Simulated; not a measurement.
# Ba6Ge2O2, r2SCAN: a self-consistent calculation at fixed positions

Program: an electronic-structure code (development build), plane waves with its own PAW datasets. The cell is a slab in vacuum. It was generated, and needn't be a real material.

## Input

Lengths are in Å, energies in eV and positions fractional. Keys for the starting density, mixing and convergence are left out.

```yaml
crystal:
  lattice:
    - [5.524822, 0.0, 0.0]
    - [-0.103174, -5.444776, 0.0]
    - [0.0, 0.0, 20.897982]
  atoms:
    - { symbol: Ba, position: [0.053204, 0.959274, 0.185613] }
    - { symbol: Ba, position: [0.058459, 0.056501, 0.446387] }
    - { symbol: Ba, position: [0.013104, 0.502498, 0.049506] }
    - { symbol: Ba, position: [0.017853, 0.479559, 0.296643] }
    - { symbol: Ba, position: [0.454256, 0.968292, 0.06679] }
    - { symbol: Ba, position: [0.513472, 0.89504, 0.309971] }
    - { symbol: Ge, position: [0.571945, 0.458098, 0.188908] }
    - { symbol: Ge, position: [0.534181, 0.50118, 0.44302] }
    - { symbol: O, position: [0.020895, 0.978632, 0.079343] }
    - { symbol: O, position: [0.003433, 0.959524, 0.302003] }
kpoints:
  mp_grid: { grid: [3, 4, 1], shift: [0.5, 0.5, 0.0] }
magnetization:
  spin_polarized: false
scf:
  occupations: { method: gaussian, width: 0.1831 }
  lower_state_search: "off"
hamiltonian:
  pseudopotentials: { kind: paw }
  xc: r2scan
basis:
  ecutwfc: 500
```

## Result

- Free energy: -45535.1745 eV per cell, -4553.5175 eV per atom (its zero depends on the PAW datasets)
- Energy extrapolated to zero smearing: -45535.0993 eV per cell
- Valence electrons: 100
- k-points at the start of the run: 6
- Spin: not polarised

Electrons near each atom are the smooth valence density's integral over a sphere (radii in Å: Ba 1.40, Ge 1.40, O 0.95). The spheres may overlap, only waves up to 11 Å⁻¹ are summed, and the values aren't ionic charges.

| Atom | Electrons |
|---|---|
| Ba 1 | 7.56 |
| Ba 2 | 7.29 |
| Ba 3 | 7.35 |
| Ba 4 | 7.40 |
| Ba 5 | 7.42 |
| Ba 6 | 7.38 |
| Ge 7 | 12.72 |
| Ge 8 | 12.59 |
| O 9 | 5.70 |
| O 10 | 5.65 |

Long-wave Fourier components of the smooth valence density, as its integral over the cell times exp(-iG·r), in electrons:

| h k l | d, Å | Re | Im |
|---|---|---|---|
| 0 0 1 | 20.898 | 1.86 | -63.8 |
| 0 0 2 | 10.449 | -1.08 | -3.66 |
| 0 0 3 | 6.966 | -4.38 | -18.2 |
| 1 0 0 | 5.524 | 0.61 | -0.08 |
| 0 1 0 | 5.445 | -2.23 | 3.19 |
| 1 0 1 | 5.340 | 9.44 | -2.95 |
| 1 0 -1 | 5.340 | 6.39 | -0.98 |
| 0 1 1 | 5.269 | 9.75 | 2.11 |
| 0 1 -1 | 5.269 | 3.54 | 1.36 |
| 0 0 4 | 5.224 | 6.61 | 1.53 |
| 1 0 2 | 4.883 | -2.14 | -5.95 |
| 1 0 -2 | 4.883 | -1.63 | -1.79 |
| 0 1 2 | 4.829 | -2.41 | -5.25 |
| 0 1 -2 | 4.829 | -0.06 | 0.53 |

This state isn't known to be the ground state.
